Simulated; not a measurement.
# O4K2F2Se2, r2SCAN with spin-orbit coupling: a self-consistent calculation at fixed positions

Program: an electronic-structure code (development build), plane waves with its own PAW datasets. The cell is a known structure type with other elements put in, then strained and with its atoms displaced. It was generated, and needn't be a real material.

## Input

Lengths are in Å, energies in eV and positions fractional. Keys for the starting density, mixing and convergence are left out.

```yaml
crystal:
  lattice:
    - [6.775176, -0.265764, -0.124287]
    - [-0.216177, 6.113266, -0.055499]
    - [-1.45965, 0.010668, 4.492756]
  atoms:
    - { symbol: O, position: [0.664253, 0.038347, 0.369612] }
    - { symbol: O, position: [0.333029, 0.556323, 0.663474] }
    - { symbol: O, position: [0.315375, 0.990017, 0.67569] }
    - { symbol: O, position: [0.690379, 0.505813, 0.352873] }
    - { symbol: K, position: [0.305072, 0.242834, 0.173116] }
    - { symbol: K, position: [0.711588, 0.745915, 0.829459] }
    - { symbol: F, position: [0.886454, 0.247821, 0.791203] }
    - { symbol: F, position: [0.135874, 0.716264, 0.254604] }
    - { symbol: Se, position: [0.829746, 0.237783, 0.402984] }
    - { symbol: Se, position: [0.17236, 0.743457, 0.570696] }
kpoints:
  mp_grid: { grid: [3, 3, 4], shift: [0.0, 0.5, 0.0] }
magnetization:
  noncollinear: true
  spin_orbit: true
scf:
  occupations: { method: fermi_dirac }
hamiltonian:
  pseudopotentials: { kind: paw_fr }
  xc: r2scan
basis:
  ecutwfc: 500
```

## Result

- Free energy: -17923.0516 eV per cell, -1792.3052 eV per atom (its zero depends on the PAW datasets)
- Energy extrapolated to zero smearing: -17923.0516 eV per cell
- Valence electrons: 88
- k-points at the start of the run: 19
- Spin: spinor wavefunctions, with every site's spin moment under 0.01 μB

Electrons near each atom are the smooth valence density's integral over a sphere (radii in Å: O 0.95, K 1.40, F 0.96, Se 1.40). The spheres may overlap, only waves up to 11 Å⁻¹ are summed, and the values aren't ionic charges.

| Atom | Electrons |
|---|---|
| O 1 | 5.88 |
| O 2 | 5.88 |
| O 3 | 5.72 |
| O 4 | 5.54 |
| K 5 | 7.83 |
| K 6 | 7.84 |
| F 7 | 6.78 |
| F 8 | 7.18 |
| Se 9 | 16.65 |
| Se 10 | 18.80 |

Long-wave Fourier components of the smooth valence density, as the integral over the cell of the density times exp(-iG·r), in electrons:

| h k l | d, Å | Re | Im |
|---|---|---|---|
| 1 0 0 | 6.391 | 8.09 | -0.50 |
| 0 1 0 | 6.099 | -0.57 | 1.05 |
| 1 -1 0 | 4.593 | -22.4 | 1.43 |
| 0 0 1 | 4.465 | -26.6 | -0.67 |
| 1 0 -1 | 4.396 | -13.2 | 1.29 |
| 1 1 0 | 4.252 | 20.1 | 0.07 |
| 0 1 -1 | 3.639 | 13.0 | -4.10 |
| 1 -1 -1 | 3.622 | 29.4 | -2.33 |
| 0 1 1 | 3.567 | -13.4 | -1.77 |
| 1 1 -1 | 3.513 | -30.6 | -2.64 |
| 1 0 1 | 3.202 | 1.93 | 0.38 |
| 2 0 0 | 3.196 | -31.9 | 1.34 |
| 2 0 -1 | 3.127 | 20.8 | 2.41 |
| 0 2 0 | 3.050 | -25.3 | -10.5 |

This state isn't known to be the ground state.
